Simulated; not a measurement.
# Pt2Li4, PBEsol: a self-consistent calculation at fixed positions

Program: an electronic-structure code (development build), plane waves with its own PAW datasets. The cell is a known structure type with other elements put in, at an estimated volume, with no exact symmetry. It was generated, and needn't be a real material.

## Input

Lengths are in Å, energies in eV and positions fractional. Keys for the starting density, mixing and convergence are left out.

```yaml
crystal:
  lattice:
    - [2.11270191, 3.73636248, 0.01241009]
    - [-2.1733985, 3.78051494, 2.66685995]
    - [2.21764533, -3.7878424, 2.71164513]
  atoms:
    - { symbol: Pt, position: [0.994142, 0.000297, 0.985127] }
    - { symbol: Pt, position: [0.021798, 0.503372, 0.487976] }
    - { symbol: Li, position: [0.310838, 0.345145, 0.011914] }
    - { symbol: Li, position: [0.323142, 0.92728, 0.537122] }
    - { symbol: Li, position: [0.670889, 0.148938, 0.386751] }
    - { symbol: Li, position: [0.613398, 0.627272, 0.872709] }
kpoints:
  mp_grid: { grid: [5, 4, 4], shift: [0.5, 0.0, 0.0] }
magnetization:
  spin_polarized: false
scf:
  occupations: { method: gaussian, width: 0.1997 }
  lower_state_search: "off"
hamiltonian:
  pseudopotentials: { kind: paw }
  xc: pbesol
basis:
  ecutwfc: 420
```

## Result

- Free energy: -25582.0379 eV per cell, -4263.6730 eV per atom (its zero depends on the PAW datasets)
- Energy extrapolated to zero smearing: -25582.0253 eV per cell
- Valence electrons: 48
- k-points at the start of the run: 42
- Spin: not polarised

Electrons near each atom are the smooth valence density's integral over a sphere (radii in Å: Pt 1.40, Li 1.40). The spheres may overlap, only waves up to 11 Å⁻¹ are summed, and the values aren't ionic charges.

| Atom | Electrons |
|---|---|
| Pt 1 | 16.97 |
| Pt 2 | 16.96 |
| Li 3 | 2.88 |
| Li 4 | 2.84 |
| Li 5 | 2.92 |
| Li 6 | 2.88 |

Long-wave Fourier components of the smooth valence density, as its integral over the cell times exp(-iG·r), in electrons:

| h k l | d, Å | Re | Im |
|---|---|---|---|
| 0 0 1 | 4.412 | -0.10 | 0.76 |
| 0 1 0 | 4.348 | 0.52 | -0.83 |
| 0 1 -1 | 3.773 | 23.5 | -1.41 |
| 1 1 -1 | 3.760 | 20.5 | -2.46 |
| 1 0 0 | 3.702 | 21.3 | -1.92 |
| 1 1 0 | 3.364 | 0.00 | 1.79 |
| 1 0 -1 | 3.345 | -0.44 | 1.96 |
| 0 1 1 | 2.689 | 13.0 | 0.03 |
| 1 1 -2 | 2.533 | -0.16 | 0.55 |
| 1 2 -1 | 2.517 | 1.10 | 4.00 |
| 1 0 1 | 2.506 | 0.18 | 0.75 |
| 1 -1 0 | 2.474 | 0.37 | 1.11 |
| 0 1 -2 | 2.292 | 0.29 | -0.38 |
| 0 2 -1 | 2.265 | -1.15 | -0.12 |

This state isn't known to be the ground state.
